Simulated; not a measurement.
# O4BrGdBi2, revPBE: a self-consistent calculation at fixed positions

Program: an electronic-structure code (development build), plane waves with its own PAW datasets. The cell matches entry 1526516 of the Crystallography Open Database, at 1.028 times its volume per atom.

## Input

Lengths are in Å, energies in eV and positions fractional. Keys for the starting density, mixing and convergence are left out.

```yaml
crystal:
  lattice:
    - [3.932426, 0.0, 0.0]
    - [0.0, 3.932426, 0.0]
    - [0.0, 0.0, 9.258229]
  atoms:
    - { symbol: O, position: [0.5, 0.0, 0.847] }
    - { symbol: O, position: [0.0, 0.5, 0.847] }
    - { symbol: O, position: [0.5, 0.0, 0.153] }
    - { symbol: O, position: [0.0, 0.5, 0.153] }
    - { symbol: Br, position: [0.0, 0.0, 0.5] }
    - { symbol: Gd, position: [0.0, 0.0, 0.0] }
    - { symbol: Bi, position: [0.5, 0.5, 0.7265] }
    - { symbol: Bi, position: [0.5, 0.5, 0.2735] }
kpoints:
  mp_grid: { grid: [5, 5, 2], shift: [0.0, 0.0, 0.0] }
magnetization:
  spin_polarized: false
scf:
  occupations: { method: fermi_dirac }
  lower_state_search: "off"
hamiltonian:
  pseudopotentials: { kind: paw }
  xc: revpbe
basis:
  ecutwfc: 420
```

## Result

- Free energy: -39215.5572 eV per cell, -4901.9447 eV per atom (its zero depends on the PAW datasets)
- Energy extrapolated to zero smearing: -39215.2210 eV per cell
- Valence electrons: 79
- k-points at the start of the run: 12
- Spin: not polarised

Electrons near each atom are the smooth valence density's integral over a sphere (radii in Å: O 0.95, Br 1.40, Gd 1.40, Bi 1.40). The spheres may overlap, only waves up to 11 Å⁻¹ are summed, and the values aren't ionic charges.

| Atom | Electrons |
|---|---|
| O 1 | 5.67 |
| O 2 | 5.67 |
| O 3 | 5.67 |
| O 4 | 5.67 |
| Br 5 | 6.08 |
| Gd 6 | 15.82 |
| Bi 7 | 12.69 |
| Bi 8 | 12.69 |

Long-wave Fourier components of the smooth valence density, as its integral over the cell times exp(-iG·r), in electrons:

| h k l | d, Å | Re | Im |
|---|---|---|---|
| 0 0 1 | 9.258 | 19.7 | 0.00 |
| 0 0 2 | 4.629 | -9.65 | 0.00 |
| 0 1 0 | 3.932 | -2.67 | 0.00 |
| 1 0 0 | 3.932 | -2.67 | 0.00 |
| 0 1 1 | 3.619 | 11.1 | 0.00 |
| 0 1 -1 | 3.619 | 11.1 | 0.00 |
| 1 0 1 | 3.619 | 11.1 | 0.00 |
| 1 0 -1 | 3.619 | 11.1 | 0.00 |
| 0 0 3 | 3.086 | -3.14 | 0.00 |
| 0 1 2 | 2.997 | 28.4 | 0.00 |
| 0 1 -2 | 2.997 | 28.4 | 0.00 |
| 1 0 2 | 2.997 | 28.4 | 0.00 |
| 1 0 -2 | 2.997 | 28.4 | 0.00 |
| 1 1 0 | 2.781 | 9.50 | 0.00 |

This state isn't known to be the ground state.
